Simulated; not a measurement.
# SeSn, PBE: a self-consistent calculation at fixed positions

Program: an electronic-structure code (development build), plane waves with its own PAW datasets. The cell is a known structure type with other elements put in, at an estimated volume. It was generated, and needn't be a real material.

## Input

Lengths are in Å, energies in eV and positions fractional. Keys for the starting density, mixing and convergence are left out.

```yaml
crystal:
  lattice:
    - [0.0, 3.062455, 3.062455]
    - [3.062455, 0.0, 3.062455]
    - [3.062455, 3.062455, 0.0]
  atoms:
    - { symbol: Se, position: [0.5, 0.5, 0.5] }
    - { symbol: Sn, position: [0.0, 0.0, 0.0] }
kpoints:
  mp_grid: { grid: [5, 5, 5], shift: [0.0, 0.0, 0.0] }
magnetization:
  spin_polarized: false
scf:
  occupations: { method: fermi_dirac }
  lower_state_search: "off"
hamiltonian:
  pseudopotentials: { kind: paw }
  xc: pbe
basis:
  ecutwfc: 420
```

## Result

- Free energy: -11494.1774 eV per cell, -5747.0887 eV per atom (its zero depends on the PAW datasets)
- Energy extrapolated to zero smearing: -11494.1764 eV per cell
- Valence electrons: 30
- k-points at the start of the run: 10
- Spin: not polarised

Electrons near each atom are the smooth valence density's integral over a sphere (radii in Å: Se 1.40, Sn 1.40). The spheres may overlap, only waves up to 11 Å⁻¹ are summed, and the values aren't ionic charges.

| Atom | Electrons |
|---|---|
| Se 1 | 14.87 |
| Sn 2 | 11.97 |

Long-wave Fourier components of the smooth valence density, as its integral over the cell times exp(-iG·r), in electrons:

| h k l | d, Å | Re | Im |
|---|---|---|---|
| 0 0 1 | 3.536 | -2.83 | 0.00 |
| 0 1 0 | 3.536 | -2.83 | 0.00 |
| 1 0 0 | 3.536 | -2.83 | 0.00 |
| 1 1 1 | 3.536 | -2.83 | 0.00 |
| 0 1 1 | 3.062 | 19.3 | 0.00 |
| 1 0 1 | 3.062 | 19.3 | 0.00 |
| 1 1 0 | 3.062 | 19.3 | 0.00 |
| 0 1 -1 | 2.166 | 14.2 | 0.00 |
| 1 0 -1 | 2.166 | 14.2 | 0.00 |
| 1 1 2 | 2.166 | 14.2 | 0.00 |
| 1 2 1 | 2.166 | 14.2 | 0.00 |
| 1 -1 0 | 2.166 | 14.2 | 0.00 |
| 2 1 1 | 2.166 | 14.2 | 0.00 |
| 1 1 -1 | 1.847 | -2.42 | 0.00 |

This state isn't known to be the ground state.
